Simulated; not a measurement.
# BrYO4Sn2, PBE: a self-consistent calculation at fixed positions

Program: an electronic-structure code (development build), plane waves with its own PAW datasets. The cell is a known structure type with other elements put in, then strained and with its atoms displaced. It was generated, and needn't be a real material.

## Input

Lengths are in Å, energies in eV and positions fractional. Keys for the starting density, mixing and convergence are left out.

```yaml
crystal:
  lattice:
    - [3.774351, -0.012153, -0.008686]
    - [-0.012153, 3.739895, 0.004208]
    - [-0.020534, 0.009949, 8.868922]
  atoms:
    - { symbol: Br, position: [0.024737, 0.009716, 0.515168] }
    - { symbol: "Y", position: [0.995292, 0.028675, 0.008645] }
    - { symbol: O, position: [0.476542, 0.928495, 0.856853] }
    - { symbol: O, position: [0.060158, 0.51819, 0.849014] }
    - { symbol: O, position: [0.44323, 0.00277, 0.146757] }
    - { symbol: O, position: [0.074282, 0.511964, 0.168568] }
    - { symbol: Sn, position: [0.552637, 0.483629, 0.719077] }
    - { symbol: Sn, position: [0.473095, 0.463851, 0.27624] }
kpoints:
  mp_grid: { grid: [5, 5, 2], shift: [0.5, 0.0, 0.0] }
magnetization:
  spin_polarized: false
scf:
  occupations: { method: fermi_dirac, width: 0.0266 }
  lower_state_search: "off"
hamiltonian:
  pseudopotentials: { kind: paw }
  xc: pbe
basis:
  ecutwfc: 420
```

## Result

- Free energy: -20952.0810 eV per cell, -2619.0101 eV per atom (its zero depends on the PAW datasets)
- Energy extrapolated to zero smearing: -20952.0753 eV per cell
- Valence electrons: 70
- k-points at the start of the run: 26
- Spin: not polarised

Electrons near each atom are the smooth valence density's integral over a sphere (radii in Å: Br 1.40, Y 1.40, O 0.95, Sn 1.40). The spheres may overlap, only waves up to 11 Å⁻¹ are summed, and the values aren't ionic charges.

| Atom | Electrons |
|---|---|
| Br 1 | 6.01 |
| Y 2 | 9.12 |
| O 3 | 5.67 |
| O 4 | 5.67 |
| O 5 | 5.75 |
| O 6 | 5.84 |
| Sn 7 | 12.17 |
| Sn 8 | 12.70 |

Long-wave Fourier components of the smooth valence density, as its integral over the cell times exp(-iG·r), in electrons:

| h k l | d, Å | Re | Im |
|---|---|---|---|
| 0 0 1 | 8.869 | 12.4 | -0.42 |
| 0 0 2 | 4.434 | -14.7 | -1.65 |
| 1 0 0 | 3.774 | -8.34 | -5.57 |
| 0 1 0 | 3.740 | -8.67 | -1.49 |
| 1 0 -1 | 3.479 | 10.4 | -3.42 |
| 1 0 1 | 3.467 | -0.69 | -3.08 |
| 0 1 1 | 3.449 | 3.29 | 1.20 |
| 0 1 -1 | 3.443 | 9.21 | 1.64 |
| 0 0 3 | 2.956 | -6.29 | 2.03 |
| 1 0 -2 | 2.881 | 20.1 | 1.26 |
| 1 0 2 | 2.868 | 20.5 | 0.22 |
| 0 1 2 | 2.862 | 21.3 | -0.73 |
| 0 1 -2 | 2.856 | 25.3 | 1.95 |
| 1 -1 0 | 2.665 | 4.86 | -0.39 |

This state isn't known to be the ground state.
